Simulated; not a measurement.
# NiF6Pt, a composed functional: a self-consistent calculation at fixed positions

Program: an electronic-structure code (development build), plane waves with its own PAW datasets. The cell matches entry 1536617 of the Crystallography Open Database, at 1.014 times its volume per atom.

## Input

Lengths are in Å, energies in eV and positions fractional. Keys for the starting density, mixing and convergence are left out.

```yaml
crystal:
  lattice:
    - [4.953136, 0.0, 0.0]
    - [-2.476568, 4.289546, 0.0]
    - [-2.476568, 1.429849, 4.581399]
  atoms:
    - { symbol: Ni, position: [0.5, 0.5, 0.5] }
    - { symbol: F, position: [0.242, 0.118, 0.751] }
    - { symbol: F, position: [0.882, 0.373, 0.751] }
    - { symbol: F, position: [0.627, 0.758, 0.751] }
    - { symbol: F, position: [0.758, 0.882, 0.249] }
    - { symbol: F, position: [0.118, 0.627, 0.249] }
    - { symbol: F, position: [0.373, 0.242, 0.249] }
    - { symbol: Pt, position: [0.0, 0.0, 0.0] }
kpoints:
  mp_grid: { grid: [5, 5, 4], shift: [0.0, 0.0, 0.0] }
magnetization:
  spin_polarized: false
scf:
  occupations: { method: fermi_dirac }
  lower_state_search: "off"
hamiltonian:
  pseudopotentials: { kind: paw }
  xc: { exchange: b88, correlation: vwn5 }
basis:
  ecutwfc: 420
```

## Result

- Free energy: -23443.9393 eV per cell, -2930.4924 eV per atom (its zero depends on the PAW datasets)
- Energy extrapolated to zero smearing: -23443.8134 eV per cell
- Valence electrons: 78
- k-points at the start of the run: 51
- Spin: not polarised

Electrons near each atom are the smooth valence density's integral over a sphere (radii in Å: Ni 1.38, F 0.96, Pt 1.40). The spheres may overlap, only waves up to 11 Å⁻¹ are summed, and the values aren't ionic charges.

| Atom | Electrons |
|---|---|
| Ni 1 | 17.82 |
| F 2 | 6.77 |
| F 3 | 6.77 |
| F 4 | 6.77 |
| F 5 | 6.77 |
| F 6 | 6.77 |
| F 7 | 6.77 |
| Pt 8 | 17.82 |

Long-wave Fourier components of the smooth valence density, as its integral over the cell times exp(-iG·r), in electrons:

| h k l | d, Å | Re | Im |
|---|---|---|---|
| 0 0 1 | 4.581 | -1.37 | 0.00 |
| 0 1 0 | 4.095 | -0.80 | 0.00 |
| 1 0 0 | 4.095 | -0.80 | 0.00 |
| 1 -1 -1 | 4.095 | -0.80 | 0.00 |
| 1 0 -1 | 3.639 | 31.3 | 0.00 |
| 1 -1 0 | 3.639 | 31.3 | 0.00 |
| 0 1 1 | 3.639 | 31.3 | 0.00 |
| 0 1 -1 | 2.682 | 18.2 | 0.00 |
| 1 -1 -2 | 2.682 | 18.2 | 0.00 |
| 1 0 1 | 2.682 | 18.2 | 0.00 |
| 1 1 0 | 2.477 | 7.21 | 0.00 |
| 1 -2 -1 | 2.477 | 7.21 | 0.00 |
| 2 -1 -1 | 2.477 | 7.21 | 0.00 |
| 0 1 2 | 2.314 | -4.43 | 0.00 |

This state isn't known to be the ground state.
